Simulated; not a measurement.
# Ti2Sb2C, PBE: a self-consistent calculation at fixed positions

Program: an electronic-structure code (development build), plane waves with its own PAW datasets. The cell is a crystal's, with a point defect. It was generated, and needn't be a real material.

## Input

Lengths are in Å, energies in eV and positions fractional. Keys for the starting density, mixing and convergence are left out.

```yaml
crystal:
  lattice:
    - [2.055084, 3.6442, -0.018225]
    - [-2.105206, 3.673139, 0.03826]
    - [-0.085983, 0.017608, 6.17657]
  atoms:
    - { symbol: Ti, position: [0.309444, 0.322283, 0.249046], spin: 1.0 }
    - { symbol: Ti, position: [0.641617, 0.666927, 0.7517], spin: 1.0 }
    - { symbol: Sb, position: [0.981461, 0.001178, 0.988537] }
    - { symbol: Sb, position: [0.019717, 0.002144, 0.515148] }
    - { symbol: C, position: [0.6978, 0.673634, 0.140815] }
kpoints:
  mp_grid: { grid: [5, 5, 3], shift: [0.0, 0.5, 0.5] }
magnetization:
  spin_polarized: true
scf:
  occupations: { method: fermi_dirac, width: 0.0705 }
hamiltonian:
  pseudopotentials: { kind: paw }
  xc: pbe
basis:
  ecutwfc: 420
```

## Result

- Free energy: -18216.6150 eV per cell, -3643.3230 eV per atom (its zero depends on the PAW datasets)
- Energy extrapolated to zero smearing: -18216.5814 eV per cell
- Valence electrons: 58
- k-points at the start of the run: 38
- Spin: collinear, with every site's spin moment under 0.01 μB

Electrons near each atom are the smooth valence density's integral over a sphere (radii in Å: Ti 1.40, Sb 1.40, C 1.06). The spheres may overlap, only waves up to 11 Å⁻¹ are summed, and the values aren't ionic charges.

| Atom | Electrons |
|---|---|
| Ti 1 | 10.81 |
| Ti 2 | 10.88 |
| Sb 3 | 13.30 |
| Sb 4 | 13.33 |
| C 5 | 3.48 |

Long-wave Fourier components of the smooth valence density, as its integral over the cell times exp(-iG·r), in electrons:

| h k l | d, Å | Re | Im |
|---|---|---|---|
| 0 0 1 | 6.175 | 2.41 | -0.59 |
| 1 1 0 | 3.658 | 9.73 | -4.09 |
| 0 1 0 | 3.637 | 11.4 | 2.06 |
| 1 0 0 | 3.595 | 11.0 | 1.29 |
| 0 1 1 | 3.171 | -12.5 | 3.45 |
| 1 1 1 | 3.155 | 10.1 | 6.45 |
| 1 1 -1 | 3.140 | -12.3 | -4.26 |
| 1 0 -1 | 3.135 | 10.4 | 3.60 |
| 0 1 -1 | 3.098 | 10.6 | -0.48 |
| 0 0 2 | 3.087 | 2.57 | -2.69 |
| 1 0 1 | 3.078 | -11.4 | 3.72 |
| 0 1 2 | 2.385 | 21.0 | 0.15 |
| 1 0 -2 | 2.367 | 18.8 | 0.47 |
| 1 1 2 | 2.366 | 19.0 | 1.99 |

This state isn't known to be the ground state.
